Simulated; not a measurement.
# AgMg2Pr, PBEsol: a self-consistent calculation at fixed positions

Program: an electronic-structure code (development build), plane waves with its own PAW datasets. The cell is strained, with displaced atoms. It was generated, and needn't be a real material.

## Input

Lengths are in Å, energies in eV and positions fractional. Keys for the starting density, mixing and convergence are left out.

```yaml
crystal:
  lattice:
    - [-0.016021, 3.557892, 3.594995]
    - [3.70992, -0.005891, 3.584864]
    - [3.720153, 3.557994, -0.016124]
  atoms:
    - { symbol: Ag, position: [0.992672, 0.01578, 0.005941] }
    - { symbol: Mg, position: [0.253233, 0.25606, 0.239166] }
    - { symbol: Mg, position: [0.754213, 0.733046, 0.762606] }
    - { symbol: Pr, position: [0.50313, 0.50232, 0.4876], spin: 2, spin_axis: [1.0, 0.0, 0.0] }
kpoints:
  mp_grid: { grid: [4, 4, 4], shift: [0.5, 0.0, 0.5] }
magnetization:
  noncollinear: true
  spin_orbit: false
  spin_spiral: { q: [0.0, 0.0, 0.0] }
scf:
  occupations: { method: fermi_dirac }
hamiltonian:
  pseudopotentials: { kind: paw }
  xc: pbesol
basis:
  ecutwfc: 420
```

## Result

- Free energy: -18187.9561 eV per cell, -4546.9890 eV per atom (its zero depends on the PAW datasets)
- Energy extrapolated to zero smearing: -18187.8148 eV per cell
- Valence electrons: 52
- k-points at the start of the run: 32
- Spin: spinor wavefunctions

Electrons near each atom are the smooth valence density's integral over a sphere (radii in Å: Ag 1.40, Mg 1.40, Pr 1.40). The spheres may overlap, only waves up to 11 Å⁻¹ are summed, and the values aren't ionic charges. The spin moments are the program's own, under a smooth weight round each atom that overlaps its neighbours', so an atom can show some of a neighbour's spin and they needn't add up to the total. Each is in the spiral's frame at its atom.

| Atom | Electrons | Spin moment (x, y, z), μB |
|---|---|---|
| Ag 1 | 17.99 | 0.00, 0.00, 0.00 |
| Mg 2 | 8.94 | 0.01, 0.00, 0.00 |
| Mg 3 | 8.94 | 0.01, 0.00, 0.00 |
| Pr 4 | 10.50 | 2.04, 0.00, 0.00 |

Long-wave Fourier components of the smooth valence density, as its integral over the cell times exp(-iG·r), in electrons:

| h k l | d, Å | Re | Im |
|---|---|---|---|
| 0 0 1 | 4.196 | 8.40 | -1.22 |
| 1 0 0 | 4.196 | 7.22 | 0.86 |
| 0 1 0 | 4.181 | 5.94 | -1.44 |
| 1 1 1 | 4.172 | 7.07 | -1.74 |
| 0 1 1 | 3.723 | 6.05 | -1.95 |
| 1 1 0 | 3.598 | 5.89 | -1.16 |
| 1 0 1 | 3.561 | 5.82 | 0.97 |
| 1 0 -1 | 2.596 | 28.7 | 0.26 |
| 1 2 1 | 2.578 | 28.4 | -1.44 |
| 1 -1 0 | 2.575 | 28.4 | 0.82 |
| 1 1 2 | 2.571 | 28.4 | -0.88 |
| 0 1 -1 | 2.533 | 28.0 | -0.56 |
| 2 1 1 | 2.529 | 28.1 | -0.62 |
| 1 -1 -1 | 2.234 | 5.97 | 2.01 |

This state isn't known to be the ground state. An open f shell has many self-consistent states, and a run often ends in a higher one.
